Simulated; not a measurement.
# Ni2Cl4, PBE +U: a self-consistent calculation at fixed positions

Program: an electronic-structure code (development build), plane waves with its own PAW datasets. The cell is a known structure type with other elements put in, at an estimated volume. It was generated, and needn't be a real material.

## Input

Lengths are in Å, energies in eV and positions fractional. Keys for the starting density, mixing and convergence are left out.

```yaml
crystal:
  lattice:
    - [5.7405283, 0.0, 0.0]
    - [0.0, 5.7405283, 0.0]
    - [0.0, 0.0, 3.77354591]
  atoms:
    - { symbol: Ni, position: [0.0, 0.0, 0.0], spin: 2.0 }
    - { symbol: Ni, position: [0.5, 0.5, 0.5], spin: -2.0 }
    - { symbol: Cl, position: [0.304, 0.304, 0.0] }
    - { symbol: Cl, position: [0.696, 0.696, 0.0] }
    - { symbol: Cl, position: [0.804, 0.196, 0.5] }
    - { symbol: Cl, position: [0.196, 0.804, 0.5] }
kpoints:
  mp_grid: { grid: [3, 3, 5], shift: [0.0, 0.0, 0.5] }
magnetization:
  spin_polarized: true
scf:
  occupations: { method: fermi_dirac }
hamiltonian:
  pseudopotentials: { kind: paw }
  xc: pbe
  hubbard:
    projectors: all-electron-ortho-atomic
    sites: [{ species: Ni, l: d, u_eff: 6.83 }]
basis:
  ecutwfc: 420
```

## Result

- Free energy: -15998.1899 eV per cell, -2666.3650 eV per atom (its zero depends on the PAW datasets)
- Energy extrapolated to zero smearing: -15998.1899 eV per cell
- Valence electrons: 64
- k-points at the start of the run: 12
- Spin: collinear
- Total spin moment of the cell: about 0.0 μB

Electrons near each atom are the smooth valence density's integral over a sphere (radii in Å: Ni 1.38, Cl 1.28). The spheres may overlap, only waves up to 11 Å⁻¹ are summed, and the values aren't ionic charges. The spin moments are the program's own, from other spheres that don't overlap.

| Atom | Electrons | Spin moment, μB |
|---|---|---|
| Ni 1 | 16.99 | 1.74 |
| Ni 2 | 16.99 | -1.74 |
| Cl 3 | 6.25 | -0.03 |
| Cl 4 | 6.25 | -0.03 |
| Cl 5 | 6.25 | 0.03 |
| Cl 6 | 6.25 | 0.03 |

Long-wave Fourier components of the smooth valence density, as its integral over the cell times exp(-iG·r), in electrons:

| h k l | d, Å | Re | Im |
|---|---|---|---|
| 1 1 0 | 4.059 | 31.9 | 0.00 |
| 1 -1 0 | 4.059 | 31.9 | 0.00 |
| 0 1 1 | 3.153 | 22.3 | 0.00 |
| 0 1 -1 | 3.153 | 22.3 | 0.00 |
| 1 0 1 | 3.153 | 22.3 | 0.00 |
| 1 0 -1 | 3.153 | 22.3 | 0.00 |
| 0 2 0 | 2.870 | 16.1 | 0.00 |
| 2 0 0 | 2.870 | 16.1 | 0.00 |
| 1 1 1 | 2.764 | -11.0 | 0.00 |
| 1 1 -1 | 2.764 | -11.0 | 0.00 |
| 1 -1 1 | 2.764 | 11.0 | 0.00 |
| 1 -1 -1 | 2.764 | 11.0 | 0.00 |
| 1 2 0 | 2.567 | 6.43 | 0.00 |
| 1 -2 0 | 2.567 | -6.43 | 0.00 |

This state isn't known to be the ground state.
